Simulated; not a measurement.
# O8Be6Na2, a composed functional: a self-consistent calculation at fixed positions

Program: an electronic-structure code (development build), plane waves with its own PAW datasets. The cell is a known structure type with other elements put in, then strained and with its atoms displaced. It was generated, and needn't be a real material.

## Input

Lengths are in Å, energies in eV and positions fractional. Keys for the starting density, mixing and convergence are left out.

```yaml
crystal:
  lattice:
    - [4.331179, 0.090196, -0.032925]
    - [-2.087477, 3.723613, 0.068767]
    - [-0.063971, 0.117346, 8.72834]
  atoms:
    - { symbol: O, position: [0.666952, 0.338484, 0.236076] }
    - { symbol: O, position: [0.326463, 0.643488, 0.747998] }
    - { symbol: Be, position: [0.981213, 0.005428, 0.007922] }
    - { symbol: Be, position: [0.99256, 0.012354, 0.498166] }
    - { symbol: O, position: [0.671538, 0.020433, 0.990261] }
    - { symbol: O, position: [0.315594, 0.342579, 0.507279] }
    - { symbol: O, position: [0.986094, 0.657999, 0.012809] }
    - { symbol: O, position: [0.677519, 0.015044, 0.503639] }
    - { symbol: O, position: [0.334367, 0.348612, 0.992346] }
    - { symbol: O, position: [0.973116, 0.687433, 0.497918] }
    - { symbol: Na, position: [0.327601, 0.664475, 0.257197] }
    - { symbol: Na, position: [0.645513, 0.32754, 0.748817] }
    - { symbol: Be, position: [0.366856, 0.693992, 0.573648] }
    - { symbol: Be, position: [0.352085, 0.668738, 0.933241] }
    - { symbol: Be, position: [0.665218, 0.318758, 0.076989] }
    - { symbol: Be, position: [0.671573, 0.328229, 0.424764] }
kpoints:
  mp_grid: { grid: [5, 5, 2], shift: [0.5, 0.5, 0.0] }
magnetization:
  spin_polarized: false
scf:
  occupations: { method: fermi_dirac }
  lower_state_search: "off"
hamiltonian:
  pseudopotentials: { kind: paw }
  xc: { exchange: rpbe, correlation: lyp }
basis:
  ecutwfc: 420
```

## Result

- Free energy: -8114.1894 eV per cell, -507.1368 eV per atom (its zero depends on the PAW datasets)
- Energy extrapolated to zero smearing: -8114.0328 eV per cell
- Valence electrons: 78
- k-points at the start of the run: 26
- Spin: not polarised

Electrons near each atom are the smooth valence density's integral over a sphere (radii in Å: O 0.95, Be 1.31, Na 1.40). The spheres may overlap, only waves up to 11 Å⁻¹ are summed, and the values aren't ionic charges.

| Atom | Electrons |
|---|---|
| O 1 | 5.82 |
| O 2 | 5.73 |
| Be 3 | 5.87 |
| Be 4 | 7.20 |
| O 5 | 6.03 |
| O 6 | 5.92 |
| O 7 | 5.88 |
| O 8 | 6.07 |
| O 9 | 5.94 |
| O 10 | 5.93 |
| Na 11 | 8.33 |
| Na 12 | 8.35 |
| Be 13 | 5.36 |
| Be 14 | 5.56 |
| Be 15 | 6.41 |
| Be 16 | 4.85 |

Long-wave Fourier components of the smooth valence density, as its integral over the cell times exp(-iG·r), in electrons:

| h k l | d, Å | Re | Im |
|---|---|---|---|
| 0 0 1 | 8.725 | -0.02 | 0.33 |
| 0 0 2 | 4.362 | 11.0 | -0.95 |
| 1 0 0 | 3.822 | -12.2 | 0.95 |
| 0 1 0 | 3.765 | -13.1 | -1.18 |
| 1 -1 0 | 3.686 | -10.3 | 0.46 |
| 1 0 1 | 3.501 | -2.65 | -1.32 |
| 1 0 -1 | 3.501 | 1.25 | 2.22 |
| 0 1 1 | 3.493 | 2.79 | -0.94 |
| 1 -1 -1 | 3.429 | -3.09 | -2.25 |
| 0 1 -1 | 3.423 | -4.97 | -1.43 |
| 1 -1 1 | 3.363 | 0.22 | 0.82 |
| 0 0 3 | 2.908 | -0.14 | 0.82 |
| 0 1 2 | 2.890 | 11.2 | 0.74 |
| 1 0 2 | 2.875 | 13.3 | 1.43 |

This state isn't known to be the ground state.
